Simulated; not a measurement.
# SrS, a composed functional: a self-consistent calculation at fixed positions

Program: an electronic-structure code (development build), plane waves with its own PAW datasets. The cell is a known structure type with other elements put in, then strained and with its atoms displaced. It was generated, and needn't be a real material.

## Input

Lengths are in Å, energies in eV and positions fractional. Keys for the starting density, mixing and convergence are left out.

```yaml
crystal:
  lattice:
    - [0.101153, 3.025366, 2.913917]
    - [3.020052, 0.079033, 2.936037]
    - [3.098471, 3.125905, 0.000614]
  atoms:
    - { symbol: Sr, position: [0.970923, 0.055707, 0.992855] }
    - { symbol: S, position: [0.487558, 0.50914, 0.530654] }
kpoints:
  mp_grid: { grid: [3, 3, 3], shift: [0, 0, 0] }
magnetization:
  spin_polarized: false
scf:
  occupations: { method: fermi_dirac }
hamiltonian:
  pseudopotentials: { kind: paw }
  xc: { exchange: pbe, correlation: pbe, exx: { coeff: 0.214 } }
basis:
  ecutwfc: 420
```

## Result

The hybrid ran on the mesh above. Its free energy and density were then corrected to a 5×5×5 mesh, by adding the change that a PBE run showed between the two meshes.

- Free energy: -4453.3962 eV per cell, -2226.6981 eV per atom (its zero depends on the PAW datasets)
- Valence electrons: 16
- k-points at the start of the run: 14
- Spin: not polarised

Electrons near each atom are the smooth valence density's integral over a sphere (radii in Å: Sr 1.40, S 1.32). The spheres may overlap, only waves up to 11 Å⁻¹ are summed, and the values aren't ionic charges.

| Atom | Electrons |
|---|---|
| Sr 1 | 8.05 |
| S 2 | 5.41 |

Long-wave Fourier components of the smooth valence density, as the integral over the cell of the density times exp(-iG·r), in electrons:

| h k l | d, Å | Re | Im |
|---|---|---|---|
| 1 1 1 | 3.517 | 2.02 | -0.07 |
| 0 0 1 | 3.516 | 2.07 | 0.92 |
| 0 1 0 | 3.400 | 1.70 | -1.65 |
| 1 0 0 | 3.366 | 1.93 | 0.71 |
| 1 0 1 | 3.032 | 7.35 | 0.73 |
| 0 1 1 | 3.005 | 7.10 | -2.08 |
| 1 1 0 | 2.925 | 7.03 | -0.68 |
| 1 1 2 | 2.201 | 3.94 | -0.64 |
| 0 1 -1 | 2.113 | 3.39 | -0.87 |
| 1 2 1 | 2.104 | 3.25 | -1.40 |
| 2 1 1 | 2.097 | 3.51 | 0.07 |
| 1 0 -1 | 2.087 | 3.42 | 0.60 |
| 1 -1 0 | 2.074 | 3.07 | 1.40 |
| 1 0 2 | 1.854 | 1.41 | 0.65 |

This state isn't known to be the ground state.
